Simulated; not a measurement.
# Sn2Co2Cr2, r2SCAN: a self-consistent calculation at fixed positions

Program: an electronic-structure code (development build), plane waves with its own PAW datasets. The cell is a known structure type with other elements put in, then strained and with its atoms displaced. It was generated, and needn't be a real material.

## Input

Lengths are in Å, energies in eV and positions fractional. Keys for the starting density, mixing and convergence are left out.

```yaml
crystal:
  lattice:
    - [4.539652, 0.013226, 0.004991]
    - [-2.258372, 3.776365, -0.019247]
    - [0.006276, -0.02432, 5.766089]
  atoms:
    - { symbol: Sn, position: [0.428653, 0.720743, 0.767239] }
    - { symbol: Sn, position: [0.645098, 0.321625, 0.245899] }
    - { symbol: Co, position: [0.376824, 0.641011, 0.233623] }
    - { symbol: Co, position: [0.681581, 0.363337, 0.724023] }
    - { symbol: Cr, position: [0.995728, 0.077852, 0.983952] }
    - { symbol: Cr, position: [0.935239, 0.959908, 0.496644] }
kpoints:
  mp_grid: { grid: [5, 5, 3], shift: [0.5, 0.5, 0.5] }
magnetization:
  spin_polarized: false
scf:
  occupations: { method: fermi_dirac }
  lower_state_search: "off"
hamiltonian:
  pseudopotentials: { kind: paw }
  xc: r2scan
basis:
  ecutwfc: 500
```

## Result

- Free energy: -29100.1932 eV per cell, -4850.0322 eV per atom (its zero depends on the PAW datasets)
- Energy extrapolated to zero smearing: -29100.0067 eV per cell
- Valence electrons: 90
- k-points at the start of the run: 38
- Spin: not polarised

Electrons near each atom are the smooth valence density's integral over a sphere (radii in Å: Sn 1.40, Co 1.39, Cr 1.40). The spheres may overlap, only waves up to 11 Å⁻¹ are summed, and the values aren't ionic charges.

| Atom | Electrons |
|---|---|
| Sn 1 | 12.59 |
| Sn 2 | 12.49 |
| Co 3 | 16.79 |
| Co 4 | 16.73 |
| Cr 5 | 13.19 |
| Cr 6 | 13.18 |

Long-wave Fourier components of the smooth valence density, as its integral over the cell times exp(-iG·r), in electrons:

| h k l | d, Å | Re | Im |
|---|---|---|---|
| 0 0 1 | 5.766 | 0.60 | 0.81 |
| 1 0 0 | 3.903 | -10.2 | 11.2 |
| 1 -1 0 | 3.882 | 6.07 | 9.01 |
| 0 1 0 | 3.783 | -4.20 | -1.32 |
| 1 0 -1 | 3.236 | 9.96 | -9.10 |
| 1 -1 1 | 3.230 | 7.44 | 5.36 |
| 1 0 1 | 3.228 | -10.5 | -4.48 |
| 1 -1 -1 | 3.211 | -9.04 | 9.30 |
| 0 1 -1 | 3.175 | -4.79 | -6.33 |
| 0 1 1 | 3.150 | 3.59 | -0.99 |
| 0 0 2 | 2.883 | -21.5 | -3.06 |
| 1 0 -2 | 2.322 | 33.3 | -4.80 |
| 1 -1 2 | 2.322 | 20.1 | 6.43 |
| 1 0 2 | 2.316 | 37.8 | 2.88 |

This state isn't known to be the ground state.
